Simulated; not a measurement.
# TmI2Cl2, a composed functional: a self-consistent calculation at fixed positions

Program: an electronic-structure code (development build), plane waves with its own PAW datasets. The system is an isolated atom, molecule or cluster in a periodic box.

## Input

Lengths are in Å, energies in eV and positions fractional. Keys for the starting density, mixing and convergence are left out.

```yaml
crystal:
  lattice:
    - [15.188151, 0.0, 0.0]
    - [0.0, 13.777198, 0.0]
    - [0.0, 0.0, 13.980189]
  atoms:
    - { symbol: Tm, position: [0.507680589, 0.506080503, 0.511125591], spin: 2 }
    - { symbol: I, position: [0.317240626, 0.635008318, 0.506866225] }
    - { symbol: I, position: [0.426087998, 0.349729921, 0.344651885] }
    - { symbol: Cl, position: [0.682759374, 0.393510225, 0.514641535] }
    - { symbol: Cl, position: [0.582300527, 0.650270079, 0.655348115] }
kpoints:
  mp_grid: { grid: [1, 1, 1], shift: [0.0, 0.0, 0.0] }
magnetization:
  spin_polarized: true
scf:
  occupations: { method: gaussian, width: 0.0305 }
hamiltonian:
  pseudopotentials: { kind: paw }
  xc: { exchange: { rpw86: 0.61, pbe: 0.39 }, correlation: pbe }
total_charge: 1
basis:
  ecutwfc: 420
```

## Result

- Free energy: -30216.5565 eV per cell, -6043.3113 eV per atom (its zero depends on the PAW datasets)
- Energy extrapolated to zero smearing: -30216.5517 eV per cell
- Valence electrons: 70
- k-points at the start of the run: 1
- Spin: collinear
- Total spin moment of the cell: about 4.0 μB

Electrons near each atom are the smooth valence density's integral over a sphere (radii in Å: Tm 1.40, I 1.40, Cl 1.28). The spheres may overlap, only waves up to 11 Å⁻¹ are summed, and the values aren't ionic charges. The spin moments are the program's own, from other spheres that don't overlap.

| Atom | Electrons | Spin moment, μB |
|---|---|---|
| Tm 1 | 20.47 | 1.40 |
| I 2 | 14.86 | 0.63 |
| I 3 | 14.86 | 0.62 |
| Cl 4 | 5.94 | 0.48 |
| Cl 5 | 5.96 | 0.44 |

Long-wave Fourier components of the smooth valence density, as its integral over the cell times exp(-iG·r), in electrons:

| h k l | d, Å | Re | Im |
|---|---|---|---|
| 1 0 0 | 15.188 | -52.0 | -11.6 |
| 0 0 1 | 13.980 | -57.9 | -5.01 |
| 0 1 0 | 13.777 | -51.5 | 1.17 |
| 1 0 1 | 10.286 | 33.2 | 14.7 |
| 1 0 -1 | 10.286 | 50.5 | 4.64 |
| 1 1 0 | 10.204 | 45.8 | 8.93 |
| 1 -1 0 | 10.204 | 33.4 | 3.33 |
| 0 1 1 | 9.813 | 29.0 | -2.30 |
| 0 1 -1 | 9.813 | 59.6 | -6.51 |
| 1 1 1 | 8.242 | -24.9 | -3.79 |
| 1 1 -1 | 8.242 | -61.3 | -5.94 |
| 1 -1 1 | 8.242 | -32.2 | -10.7 |
| 1 -1 -1 | 8.242 | -15.8 | 0.29 |
| 2 0 0 | 7.594 | 18.7 | 11.6 |

This state isn't known to be the ground state.
